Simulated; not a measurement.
# ErIn2Rh3, r2SCAN: a self-consistent calculation at fixed positions

Program: an electronic-structure code (development build), plane waves with its own PAW datasets. The cell is a known structure type with other elements put in, at an estimated volume. It was generated, and needn't be a real material.

## Input

Lengths are in Å, energies in eV and positions fractional. Keys for the starting density, mixing and convergence are left out.

```yaml
crystal:
  lattice:
    - [2.964355, 5.134409, 0.0]
    - [-2.964355, 5.134409, 0.0]
    - [0.0, 0.0, 3.581386]
  atoms:
    - { symbol: Er, position: [0.0, 0.0, 0.0] }
    - { symbol: In, position: [0.3333, 0.3334, 0.0] }
    - { symbol: In, position: [0.6666, 0.6667, 0.0] }
    - { symbol: Rh, position: [0.5, 0.5, 0.5] }
    - { symbol: Rh, position: [0.5, 0.0, 0.5] }
    - { symbol: Rh, position: [0.0, 0.5, 0.5] }
kpoints:
  mp_grid: { grid: [4, 4, 5], shift: [0.0, 0.0, 0.5] }
magnetization:
  spin_polarized: false
scf:
  occupations: { method: fermi_dirac, width: 0.0139 }
  lower_state_search: standard
hamiltonian:
  pseudopotentials: { kind: paw }
  xc: r2scan
basis:
  ecutwfc: 500
```

## Result

- Free energy: -42566.9845 eV per cell, -7094.4974 eV per atom (its zero depends on the PAW datasets)
- Energy extrapolated to zero smearing: -42566.9681 eV per cell
- Valence electrons: 99
- k-points at the start of the run: 42 (the crystal's symmetry wasn't imposed)
- Spin: not polarised

Electrons near each atom are the smooth valence density's integral over a sphere (radii in Å: Er 1.40, In 1.40, Rh 1.40). The spheres may overlap, only waves up to 11 Å⁻¹ are summed, and the values aren't ionic charges.

| Atom | Electrons |
|---|---|
| Er 1 | 19.81 |
| In 2 | 12.19 |
| In 3 | 12.19 |
| Rh 4 | 16.57 |
| Rh 5 | 16.57 |
| Rh 6 | 16.57 |

Long-wave Fourier components of the smooth valence density, as its integral over the cell times exp(-iG·r), in electrons:

| h k l | d, Å | Re | Im |
|---|---|---|---|
| 0 1 0 | 5.134 | -6.46 | 0.00 |
| 1 0 0 | 5.134 | -6.46 | 0.00 |
| 1 1 0 | 5.134 | -6.46 | 0.00 |
| 0 0 1 | 3.581 | -3.37 | 0.00 |
| 1 -1 0 | 2.964 | 18.6 | 0.01 |
| 1 2 0 | 2.964 | 18.6 | 0.00 |
| 2 1 0 | 2.964 | 18.6 | 0.00 |
| 0 1 1 | 2.937 | 17.5 | 0.00 |
| 0 1 -1 | 2.937 | 17.5 | 0.00 |
| 1 0 1 | 2.937 | 17.5 | 0.00 |
| 1 0 -1 | 2.937 | 17.5 | 0.00 |
| 1 1 1 | 2.937 | 17.5 | 0.00 |
| 1 1 -1 | 2.937 | 17.5 | 0.00 |
| 0 2 0 | 2.567 | 34.2 | 0.00 |

This state isn't known to be the ground state.
